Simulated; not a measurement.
# I4Al4La5Y, r2SCAN: a self-consistent calculation at fixed positions

Program: an electronic-structure code (development build), plane waves with its own PAW datasets. The cell is a crystal's, with a point defect. It was generated, and needn't be a real material.

## Input

Lengths are in Å, energies in eV and positions fractional. Keys for the starting density, mixing and convergence are left out.

```yaml
crystal:
  lattice:
    - [0.066897, 4.130016, 3.1e-05]
    - [9.700132, -1.912185, -0.155773]
    - [-3.169507, 2.012033, -10.273862]
  atoms:
    - { symbol: I, position: [0.570305, 0.98594, 0.841797] }
    - { symbol: I, position: [0.43177, 0.008486, 0.170986] }
    - { symbol: Al, position: [0.092848, 0.614123, 0.464271] }
    - { symbol: Al, position: [0.919544, 0.383805, 0.533707] }
    - { symbol: La, position: [0.478907, 0.625099, 0.697375] }
    - { symbol: La, position: [0.543105, 0.366954, 0.303981] }
    - { symbol: La, position: [0.17639, 0.945362, 0.614377] }
    - { symbol: La, position: [0.825814, 0.048318, 0.386989] }
    - { symbol: La, position: [0.233995, 0.696912, 0.197567] }
    - { symbol: "Y", position: [0.758538, 0.313543, 0.808862] }
    - { symbol: I, position: [0.868852, 0.660616, 0.937529] }
    - { symbol: I, position: [0.134806, 0.340785, 0.056348] }
    - { symbol: Al, position: [0.659105, 0.732441, 0.411183] }
    - { symbol: Al, position: [0.344011, 0.261871, 0.586343] }
kpoints:
  mp_grid: { grid: [5, 2, 2], shift: [0.0, 0.0, 0.0] }
magnetization:
  spin_polarized: false
scf:
  occupations: { method: gaussian, width: 0.0291 }
  lower_state_search: "off"
hamiltonian:
  pseudopotentials: { kind: paw }
  xc: r2scan
total_charge: 1
basis:
  ecutwfc: 500
```

## Result

- Free energy: -67479.8340 eV per cell, -4819.9881 eV per atom (its zero depends on the PAW datasets)
- Energy extrapolated to zero smearing: -67479.8320 eV per cell
- Valence electrons: 145
- k-points at the start of the run: 12
- Spin: not polarised

Electrons near each atom are the smooth valence density's integral over a sphere (radii in Å: I 1.40, Al 1.40, La 1.40, Y 1.40). The spheres may overlap, only waves up to 11 Å⁻¹ are summed, and the values aren't ionic charges.

| Atom | Electrons |
|---|---|
| I 1 | 15.17 |
| I 2 | 15.22 |
| Al 3 | 2.28 |
| Al 4 | 2.26 |
| La 5 | 8.18 |
| La 6 | 8.18 |
| La 7 | 8.22 |
| La 8 | 8.26 |
| La 9 | 8.20 |
| Y 10 | 8.71 |
| I 11 | 15.16 |
| I 12 | 15.15 |
| Al 13 | 2.26 |
| Al 14 | 2.19 |

Long-wave Fourier components of the smooth valence density, as its integral over the cell times exp(-iG·r), in electrons:

| h k l | d, Å | Re | Im |
|---|---|---|---|
| 0 0 1 | 10.324 | 21.9 | -0.01 |
| 0 1 0 | 9.336 | 8.34 | 0.65 |
| 0 1 -1 | 8.165 | 1.10 | 1.67 |
| 0 1 1 | 6.118 | -14.1 | -1.95 |
| 0 1 -2 | 5.178 | -11.1 | -0.82 |
| 0 0 2 | 5.162 | -9.20 | 2.94 |
| 0 2 -1 | 4.791 | -9.47 | 1.48 |
| 0 2 0 | 4.668 | 11.9 | 2.52 |
| 0 2 -2 | 4.082 | -19.1 | -0.15 |
| 0 1 2 | 4.058 | -13.9 | -0.22 |
| 1 0 0 | 4.029 | -10.3 | 1.59 |
| 1 -1 1 | 3.977 | -11.2 | 1.47 |
| 1 0 1 | 3.935 | -14.2 | 0.93 |
| 1 -1 0 | 3.889 | -19.1 | -1.01 |

This state isn't known to be the ground state.
